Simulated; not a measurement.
# Au3Mn, r2SCAN with spin-orbit coupling: a self-consistent calculation at fixed positions

Program: an electronic-structure code (development build), plane waves with its own PAW datasets. The cell is a known structure type with other elements put in, then strained and with its atoms displaced. It was generated, and needn't be a real material.

## Input

Lengths are in Å, energies in eV and positions fractional. Keys for the starting density, mixing and convergence are left out.

```yaml
crystal:
  lattice:
    - [4.05511, -0.010681, -0.125527]
    - [-0.010681, 4.238063, 0.025744]
    - [-0.125527, 0.025744, 4.047311]
  atoms:
    - { symbol: Au, position: [0.060009, 0.52689, 0.482345] }
    - { symbol: Au, position: [0.525431, 0.953677, 0.428679] }
    - { symbol: Au, position: [0.476991, 0.518322, 0.118144] }
    - { symbol: Mn, position: [0.024846, 0.029283, 0.987952], spin: 4.5, spin_axis: [-0.031, 0.00636, 0.9995] }
kpoints:
  mp_grid: { grid: [5, 4, 5], shift: [0.0, 0.0, 0.0] }
magnetization:
  noncollinear: true
  spin_orbit: true
scf:
  occupations: { method: fermi_dirac }
hamiltonian:
  pseudopotentials: { kind: paw_fr }
  xc: r2scan
basis:
  ecutwfc: 500
```

## Result

- Free energy: -43315.9121 eV per cell, -10828.9780 eV per atom (its zero depends on the PAW datasets)
- Energy extrapolated to zero smearing: -43315.8881 eV per cell
- Valence electrons: 72
- k-points at the start of the run: 100
- Spin: spinor wavefunctions
- Total spin moment of the cell: about (-0.1, 0.0, 4.5) μB

Electrons near each atom are the smooth valence density's integral over a sphere (radii in Å: Au 1.40, Mn 1.40). The spheres may overlap, only waves up to 11 Å⁻¹ are summed, and the values aren't ionic charges. The spin moments are the program's own, under a smooth weight round each atom that overlaps its neighbours', so an atom can show some of a neighbour's spin and they needn't add up to the total.

| Atom | Electrons | Spin moment (x, y, z), μB |
|---|---|---|
| Au 1 | 18.18 | 0.00, 0.00, 0.04 |
| Au 2 | 18.29 | 0.00, 0.00, 0.06 |
| Au 3 | 18.46 | 0.00, 0.00, 0.03 |
| Mn 4 | 13.96 | -0.12, 0.03, 4.02 |

Long-wave Fourier components of the smooth valence density, as its integral over the cell times exp(-iG·r), in electrons:

| h k l | d, Å | Re | Im |
|---|---|---|---|
| 0 1 0 | 4.238 | -3.13 | 6.17 |
| 1 0 0 | 4.049 | -3.30 | -6.95 |
| 0 0 1 | 4.041 | -4.77 | -16.7 |
| 1 0 -1 | 2.953 | 1.90 | -12.5 |
| 0 1 1 | 2.943 | 5.58 | -0.88 |
| 1 -1 0 | 2.934 | -0.32 | 10.6 |
| 1 1 0 | 2.921 | -0.13 | 1.41 |
| 0 1 -1 | 2.907 | 0.24 | -10.6 |
| 1 0 1 | 2.776 | 0.68 | 11.2 |
| 1 -1 -1 | 2.437 | 28.7 | -2.82 |
| 1 1 -1 | 2.409 | 30.8 | -5.68 |
| 1 1 1 | 2.328 | 30.4 | -6.92 |
| 1 -1 1 | 2.317 | 33.9 | -4.04 |
| 0 2 0 | 2.119 | 28.8 | -2.95 |

This state isn't known to be the ground state.
